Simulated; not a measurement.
# RbSb, PBE: a self-consistent calculation at fixed positions

Program: an electronic-structure code (development build), plane waves with its own PAW datasets. The cell is a known structure type with other elements put in, then strained and with its atoms displaced. It was generated, and needn't be a real material.

## Input

Lengths are in Å, energies in eV and positions fractional. Keys for the starting density, mixing and convergence are left out.

```yaml
crystal:
  lattice:
    - [0.031677, 3.111969, 3.053117]
    - [3.131302, -0.040521, 3.125315]
    - [3.064253, 3.117118, 0.026528]
  atoms:
    - { symbol: Rb, position: [0.017485, 0.030814, 0.99242] }
    - { symbol: Sb, position: [0.436768, 0.523498, 0.507747] }
kpoints:
  mp_grid: { grid: [5, 5, 5], shift: [0.0, 0.5, 0.0] }
magnetization:
  spin_polarized: false
scf:
  occupations: { method: fermi_dirac }
  lower_state_search: "off"
hamiltonian:
  pseudopotentials: { kind: paw }
  xc: pbe
basis:
  ecutwfc: 420
```

## Result

- Free energy: -9749.2182 eV per cell, -4874.6091 eV per atom (its zero depends on the PAW datasets)
- Energy extrapolated to zero smearing: -9749.1608 eV per cell
- Valence electrons: 24
- k-points at the start of the run: 63
- Spin: not polarised

Electrons near each atom are the smooth valence density's integral over a sphere (radii in Å: Rb 1.40, Sb 1.40). The spheres may overlap, only waves up to 11 Å⁻¹ are summed, and the values aren't ionic charges.

| Atom | Electrons |
|---|---|
| Rb 1 | 7.68 |
| Sb 2 | 13.13 |

Long-wave Fourier components of the smooth valence density, as its integral over the cell times exp(-iG·r), in electrons:

| h k l | d, Å | Re | Im |
|---|---|---|---|
| 0 1 0 | 3.646 | -5.10 | 0.52 |
| 1 1 1 | 3.583 | -5.01 | -3.30 |
| 0 0 1 | 3.541 | -5.03 | 0.73 |
| 1 0 0 | 3.533 | -4.27 | -4.43 |
| 1 0 1 | 3.134 | 13.0 | 2.88 |
| 0 1 1 | 3.081 | 13.1 | -2.39 |
| 1 1 0 | 3.075 | 12.9 | 1.01 |
| 1 2 1 | 2.212 | 8.74 | -0.70 |
| 0 1 -1 | 2.211 | 8.90 | -1.23 |
| 1 -1 0 | 2.209 | 8.01 | 3.60 |
| 1 1 2 | 2.185 | 8.69 | 0.50 |
| 2 1 1 | 2.179 | 7.52 | 2.80 |
| 1 0 -1 | 2.142 | 7.94 | 2.39 |
| 1 -1 1 | 1.903 | -3.24 | -2.41 |

This state isn't known to be the ground state.
